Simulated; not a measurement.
# COH3, LDA: a self-consistent calculation at fixed positions

Program: an electronic-structure code (development build), plane waves with its own PAW datasets. The system is an isolated atom, molecule or cluster in a periodic box.

## Input

Lengths are in Å, energies in eV and positions fractional. Keys for the starting density, mixing and convergence are left out.

```yaml
crystal:
  lattice:
    - [9.371055, 0.0, 0.0]
    - [0.0, 9.224049, 0.0]
    - [0.0, 0.0, 9.72623]
  atoms:
    - { symbol: C, position: [0.509720429, 0.514424706, 0.540397524], spin: 1.0 }
    - { symbol: O, position: [0.492123267, 0.408570004, 0.436058931] }
    - { symbol: H, position: [0.571660716, 0.591429996, 0.494930666] }
    - { symbol: H, position: [0.586382448, 0.474455673, 0.613910393] }
    - { symbol: H, position: [0.413617552, 0.433990033, 0.386089607] }
kpoints:
  mp_grid: { grid: [1, 1, 1], shift: [0.0, 0.0, 0.0] }
magnetization:
  spin_polarized: true
scf:
  occupations: { method: fermi_dirac, width: 0.0564 }
hamiltonian:
  pseudopotentials: { kind: paw }
  xc: lda
basis:
  ecutwfc: 420
```

## Result

- Free energy: -841.3796 eV per cell, -168.2759 eV per atom (its zero depends on the PAW datasets)
- Energy extrapolated to zero smearing: -841.3796 eV per cell
- Valence electrons: 13
- k-points at the start of the run: 1
- Spin: collinear
- Total spin moment of the cell: about 1.0 μB

Electrons near each atom are the smooth valence density's integral over a sphere (radii in Å: C 1.06, O 0.95, H 0.66). The spheres may overlap, only waves up to 11 Å⁻¹ are summed, and the values aren't ionic charges. The spin moments are the program's own, from other spheres that don't overlap.

| Atom | Electrons | Spin moment, μB |
|---|---|---|
| C 1 | 4.46 | 0.14 |
| O 2 | 5.97 | 0.05 |
| H 3 | 0.96 | 0.01 |
| H 4 | 0.88 | 0.00 |
| H 5 | 1.20 | 0.01 |

Long-wave Fourier components of the smooth valence density, as its integral over the cell times exp(-iG·r), in electrons:

| h k l | d, Å | Re | Im |
|---|---|---|---|
| 0 0 1 | 9.726 | -11.4 | -1.29 |
| 1 0 0 | 9.371 | -12.1 | 0.40 |
| 0 1 0 | 9.224 | -11.1 | -2.89 |
| 1 0 1 | 6.748 | 10.1 | 0.93 |
| 1 0 -1 | 6.748 | 11.3 | -1.65 |
| 0 1 1 | 6.693 | 8.37 | 3.31 |
| 0 1 -1 | 6.693 | 11.2 | 1.60 |
| 1 1 0 | 6.574 | 9.92 | 2.38 |
| 1 -1 0 | 6.574 | 10.8 | -3.18 |
| 1 1 1 | 5.446 | -6.82 | -2.71 |
| 1 1 -1 | 5.446 | -10.6 | -1.31 |
| 1 -1 1 | 5.446 | -10.3 | 1.68 |
| 1 -1 -1 | 5.446 | -8.72 | 3.78 |
| 0 0 2 | 4.863 | 7.65 | 2.22 |

This state isn't known to be the ground state.
